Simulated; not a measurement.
# Pt2Sb2, PBE: a self-consistent calculation at fixed positions

Program: an electronic-structure code (development build), plane waves with its own PAW datasets. The cell is a known structure type with other elements put in, at an estimated volume. It was generated, and needn't be a real material.

## Input

Lengths are in Å, energies in eV and positions fractional. Keys for the starting density, mixing and convergence are left out.

```yaml
crystal:
  lattice:
    - [2.368272, 4.101967, 0.0]
    - [-2.368272, 4.101967, 0.0]
    - [0.0, 0.0, 5.076541]
  atoms:
    - { symbol: Pt, position: [0.0, 0.0, 0.0] }
    - { symbol: Pt, position: [0.0, 0.0, 0.5] }
    - { symbol: Sb, position: [0.3333, 0.3334, 0.25] }
    - { symbol: Sb, position: [0.6666, 0.6667, 0.75] }
kpoints:
  mp_grid: { grid: [5, 5, 4], shift: [0.0, 0.0, 0.5] }
magnetization:
  spin_polarized: false
scf:
  occupations: { method: fermi_dirac, width: 0.0805 }
  lower_state_search: "off"
hamiltonian:
  pseudopotentials: { kind: paw }
  xc: pbe
basis:
  ecutwfc: 420
```

## Result

- Free energy: -38015.2431 eV per cell, -9503.8108 eV per atom (its zero depends on the PAW datasets)
- Energy extrapolated to zero smearing: -38015.2176 eV per cell
- Valence electrons: 66
- k-points at the start of the run: 18
- Spin: not polarised

Electrons near each atom are the smooth valence density's integral over a sphere (radii in Å: Pt 1.40, Sb 1.40). The spheres may overlap, only waves up to 11 Å⁻¹ are summed, and the values aren't ionic charges.

| Atom | Electrons |
|---|---|
| Pt 1 | 16.99 |
| Pt 2 | 16.99 |
| Sb 3 | 12.87 |
| Sb 4 | 12.87 |

Long-wave Fourier components of the smooth valence density, as its integral over the cell times exp(-iG·r), in electrons:

| h k l | d, Å | Re | Im |
|---|---|---|---|
| 1 0 0 | 4.102 | 16.3 | 0.00 |
| 0 1 0 | 4.102 | 16.3 | 0.00 |
| 1 1 0 | 4.102 | 16.3 | 0.00 |
| 1 0 1 | 3.191 | -16.0 | -0.01 |
| 1 0 -1 | 3.191 | 16.0 | 0.01 |
| 0 1 1 | 3.191 | -16.0 | 0.01 |
| 0 1 -1 | 3.191 | 16.0 | -0.01 |
| 1 1 1 | 3.191 | 16.0 | 0.00 |
| 1 1 -1 | 3.191 | -16.0 | 0.00 |
| 0 0 2 | 2.538 | 2.93 | 0.00 |
| 1 -1 0 | 2.368 | 30.6 | 0.01 |
| 1 2 0 | 2.368 | 30.6 | 0.00 |
| 2 1 0 | 2.368 | 30.6 | 0.00 |
| 0 1 2 | 2.158 | 20.9 | 0.00 |

This state isn't known to be the ground state.
